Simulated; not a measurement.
# YNi2F8K3, PBE +U: a self-consistent calculation at fixed positions

Program: an electronic-structure code (development build), plane waves with its own PAW datasets. The cell is a known structure type with other elements put in, at an estimated volume. It was generated, and needn't be a real material.

## Input

Lengths are in Å, energies in eV and positions fractional. Keys for the starting density, mixing and convergence are left out.

```yaml
crystal:
  lattice:
    - [6.0669704, 0.0, 0.0]
    - [-3.0334847, 5.25415344, 0.0]
    - [0.0, 0.0, 7.86020334]
  atoms:
    - { symbol: "Y", position: [0.0, 0.0, 0.5], spin: 0.0 }
    - { symbol: Ni, position: [0.6667, 0.3333, 0.7485], spin: 2.0 }
    - { symbol: Ni, position: [0.3333, 0.6667, 0.2515], spin: 2.0 }
    - { symbol: F, position: [0.6667, 0.3333, 0.9587], spin: 0.0 }
    - { symbol: F, position: [0.3333, 0.6667, 0.0413], spin: 0.0 }
    - { symbol: F, position: [0.3504, 0.1752, 0.6735], spin: 0.0 }
    - { symbol: F, position: [0.8248, 0.1752, 0.6735], spin: 0.0 }
    - { symbol: F, position: [0.8248, 0.6496, 0.6735], spin: 0.0 }
    - { symbol: F, position: [0.1752, 0.3504, 0.3265], spin: 0.0 }
    - { symbol: F, position: [0.1752, 0.8248, 0.3265], spin: 0.0 }
    - { symbol: F, position: [0.6496, 0.8248, 0.3265], spin: 0.0 }
    - { symbol: K, position: [0.6667, 0.3333, 0.2931], spin: 0.0 }
    - { symbol: K, position: [0.3333, 0.6667, 0.7069], spin: 0.0 }
    - { symbol: K, position: [0.0, 0.0, 0.0], spin: 0.0 }
kpoints:
  mp_grid: { grid: [4, 4, 3], shift: [0.0, 0.0, 0.5] }
magnetization:
  spin_polarized: true
scf:
  occupations: { method: fermi_dirac }
  lower_state_search: "off"
hamiltonian:
  pseudopotentials: { kind: paw }
  xc: pbe
  hubbard:
    projectors: all-electron-ortho-atomic
    sites: [{ species: Ni, l: d, u_eff: 3.95 }]
basis:
  ecutwfc: 420
```

## Result

- Free energy: -26611.5677 eV per cell, -1900.8263 eV per atom (its zero depends on the PAW datasets)
- Energy extrapolated to zero smearing: -26611.5116 eV per cell
- Valence electrons: 130
- k-points at the start of the run: 17
- Spin: collinear
- Total spin moment of the cell: about 2.3 μB

Electrons near each atom are the smooth valence density's integral over a sphere (radii in Å: Y 1.40, Ni 1.38, F 0.96, K 1.40). The spheres may overlap, only waves up to 11 Å⁻¹ are summed, and the values aren't ionic charges. The spin moments are the program's own, from other spheres that don't overlap.

| Atom | Electrons | Spin moment, μB |
|---|---|---|
| Y 1 | 8.84 | -0.03 |
| Ni 2 | 19.83 | 0.91 |
| Ni 3 | 19.83 | 0.91 |
| F 4 | 6.83 | 0.03 |
| F 5 | 6.83 | 0.03 |
| F 6 | 6.78 | 0.02 |
| F 7 | 6.78 | 0.02 |
| F 8 | 6.78 | 0.02 |
| F 9 | 6.78 | 0.02 |
| F 10 | 6.78 | 0.02 |
| F 11 | 6.78 | 0.02 |
| K 12 | 7.80 | 0.00 |
| K 13 | 7.80 | 0.00 |
| K 14 | 7.74 | 0.00 |

Long-wave Fourier components of the smooth valence density, as its integral over the cell times exp(-iG·r), in electrons:

| h k l | d, Å | Re | Im |
|---|---|---|---|
| 0 0 1 | 7.860 | -11.6 | 0.00 |
| 0 1 0 | 5.254 | -10.6 | 0.00 |
| 1 0 0 | 5.254 | -10.6 | 0.00 |
| 1 -1 0 | 5.254 | -10.7 | 0.00 |
| 0 1 1 | 4.368 | 22.8 | 0.00 |
| 0 1 -1 | 4.368 | -36.8 | 0.00 |
| 1 0 1 | 4.368 | -36.8 | 0.00 |
| 1 0 -1 | 4.368 | 22.8 | 0.00 |
| 1 -1 1 | 4.368 | 22.8 | 0.00 |
| 1 -1 -1 | 4.368 | -36.8 | 0.00 |
| 0 0 2 | 3.930 | -38.2 | 0.00 |
| 0 1 2 | 3.147 | 22.3 | 0.00 |
| 0 1 -2 | 3.147 | 22.1 | 0.00 |
| 1 0 2 | 3.147 | 22.1 | 0.00 |

This state isn't known to be the ground state.
